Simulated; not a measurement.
# Ga8Na2, RPBE: a self-consistent calculation at fixed positions

Program: an electronic-structure code (development build), plane waves with its own PAW datasets. The cell is disordered. It was generated, and needn't be a real material.

## Input

Lengths are in Å, energies in eV and positions fractional. Keys for the starting density, mixing and convergence are left out.

```yaml
crystal:
  lattice:
    - [5.480088, -0.855374, 0.270465]
    - [-1.168679, 6.322129, 0.814865]
    - [0.070075, 0.171042, 6.698784]
  atoms:
    - { symbol: Ga, position: [0.819837, 0.187771, 0.593425] }
    - { symbol: Ga, position: [0.148409, 0.223413, 0.862539] }
    - { symbol: Ga, position: [0.939174, 0.313522, 0.198538] }
    - { symbol: Ga, position: [0.171316, 0.66551, 0.900934] }
    - { symbol: Na, position: [0.614652, 0.523101, 0.971153] }
    - { symbol: Na, position: [0.566009, 0.523066, 0.485212] }
    - { symbol: Ga, position: [0.342939, 0.11781, 0.302478] }
    - { symbol: Ga, position: [0.520668, 0.045332, 0.94614] }
    - { symbol: Ga, position: [0.134327, 0.671612, 0.371999] }
    - { symbol: Ga, position: [0.876225, 0.899362, 0.163544] }
kpoints:
  mp_grid: { grid: [4, 3, 3], shift: [0.5, 0.0, 0.0] }
magnetization:
  spin_polarized: false
scf:
  occupations: { method: fermi_dirac, width: 0.0666 }
  lower_state_search: "off"
hamiltonian:
  pseudopotentials: { kind: paw }
  xc: rpbe
basis:
  ecutwfc: 420
```

## Result

- Free energy: -33285.7813 eV per cell, -3328.5781 eV per atom (its zero depends on the PAW datasets)
- Energy extrapolated to zero smearing: -33285.7430 eV per cell
- Valence electrons: 122
- k-points at the start of the run: 18
- Spin: not polarised

Electrons near each atom are the smooth valence density's integral over a sphere (radii in Å: Ga 1.40, Na 1.40). The spheres may overlap, only waves up to 11 Å⁻¹ are summed, and the values aren't ionic charges.

| Atom | Electrons |
|---|---|
| Ga 1 | 11.84 |
| Ga 2 | 11.95 |
| Ga 3 | 12.03 |
| Ga 4 | 11.82 |
| Na 5 | 8.36 |
| Na 6 | 8.32 |
| Ga 7 | 11.84 |
| Ga 8 | 11.95 |
| Ga 9 | 11.84 |
| Ga 10 | 11.96 |

Long-wave Fourier components of the smooth valence density, as its integral over the cell times exp(-iG·r), in electrons:

| h k l | d, Å | Re | Im |
|---|---|---|---|
| 0 0 1 | 6.587 | 16.4 | -14.0 |
| 0 1 0 | 6.039 | 3.62 | -14.6 |
| 1 0 0 | 5.225 | 12.3 | -4.72 |
| 0 1 1 | 4.902 | 12.8 | -2.12 |
| 1 -1 0 | 4.831 | -11.5 | 1.54 |
| 1 0 1 | 4.332 | 1.49 | -13.5 |
| 0 1 -1 | 4.106 | 2.08 | 5.86 |
| 1 -1 -1 | 3.970 | 12.3 | 3.62 |
| 1 0 -1 | 3.890 | -1.80 | 4.40 |
| 1 -1 1 | 3.825 | -7.76 | -0.36 |
| 1 1 0 | 3.425 | 4.80 | 2.38 |
| 0 0 2 | 3.293 | 5.94 | 20.5 |
| 1 1 1 | 3.278 | -13.1 | 6.69 |
| 0 1 2 | 3.132 | -22.1 | 0.56 |

This state isn't known to be the ground state.
